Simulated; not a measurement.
# NaBr6YCs2, PBE: a self-consistent calculation at fixed positions

Program: an electronic-structure code (development build), plane waves with its own PAW datasets. The cell is strained, with displaced atoms. It was generated, and needn't be a real material.

## Input

Lengths are in Å, energies in eV and positions fractional. Keys for the starting density, mixing and convergence are left out.

```yaml
crystal:
  lattice:
    - [-0.109251, 5.727673, 5.63845]
    - [5.733645, -0.080507, 5.609706]
    - [5.645475, 5.610759, 0.007662]
  atoms:
    - { symbol: Na, position: [0.491409, 0.527492, 0.486961] }
    - { symbol: Br, position: [0.757911, 0.235433, 0.2512] }
    - { symbol: Br, position: [0.243011, 0.739845, 0.246438] }
    - { symbol: Br, position: [0.247832, 0.744738, 0.770454] }
    - { symbol: Br, position: [0.753778, 0.264985, 0.733573] }
    - { symbol: Br, position: [0.237161, 0.261794, 0.754911] }
    - { symbol: Br, position: [0.758225, 0.738718, 0.239326] }
    - { symbol: "Y", position: [0.015073, 0.990911, 0.010055] }
    - { symbol: Cs, position: [0.258594, 0.241118, 0.230287] }
    - { symbol: Cs, position: [0.723531, 0.73786, 0.793045] }
kpoints:
  mp_grid: { grid: [3, 3, 3], shift: [0.5, 0.5, 0.5] }
magnetization:
  spin_polarized: false
scf:
  occupations: { method: fermi_dirac }
  lower_state_search: "off"
hamiltonian:
  pseudopotentials: { kind: paw }
  xc: pbe
basis:
  ecutwfc: 420
```

## Result

- Free energy: -33393.9902 eV per cell, -3339.3990 eV per atom (its zero depends on the PAW datasets)
- Energy extrapolated to zero smearing: -33393.9902 eV per cell
- Valence electrons: 80
- k-points at the start of the run: 14
- Spin: not polarised

Electrons near each atom are the smooth valence density's integral over a sphere (radii in Å: Na 1.40, Br 1.40, Y 1.40, Cs 1.40). The spheres may overlap, only waves up to 11 Å⁻¹ are summed, and the values aren't ionic charges.

| Atom | Electrons |
|---|---|
| Na 1 | 8.29 |
| Br 2 | 6.11 |
| Br 3 | 6.15 |
| Br 4 | 6.12 |
| Br 5 | 6.08 |
| Br 6 | 6.11 |
| Br 7 | 6.12 |
| Y 8 | 8.77 |
| Cs 9 | 6.67 |
| Cs 10 | 6.67 |

Long-wave Fourier components of the smooth valence density, as its integral over the cell times exp(-iG·r), in electrons:

| h k l | d, Å | Re | Im |
|---|---|---|---|
| 1 0 0 | 6.667 | 0.81 | -1.25 |
| 0 1 0 | 6.622 | -0.73 | 1.86 |
| 1 1 1 | 6.502 | 0.53 | -0.54 |
| 0 0 1 | 6.490 | 4.21 | -1.41 |
| 0 1 1 | 5.742 | 15.0 | 0.10 |
| 1 0 1 | 5.707 | 14.7 | -1.47 |
| 1 1 0 | 5.620 | 14.8 | -2.50 |
| 1 -1 0 | 4.119 | 14.5 | 1.13 |
| 1 0 -1 | 4.023 | 14.3 | -0.13 |
| 2 1 1 | 4.017 | 14.6 | -1.60 |
| 1 2 1 | 4.009 | 14.4 | -1.00 |
| 0 1 -1 | 3.992 | 14.0 | 2.22 |
| 1 1 2 | 3.980 | 14.3 | -0.85 |
| 1 -1 -1 | 3.492 | 1.76 | -1.40 |

This state isn't known to be the ground state.
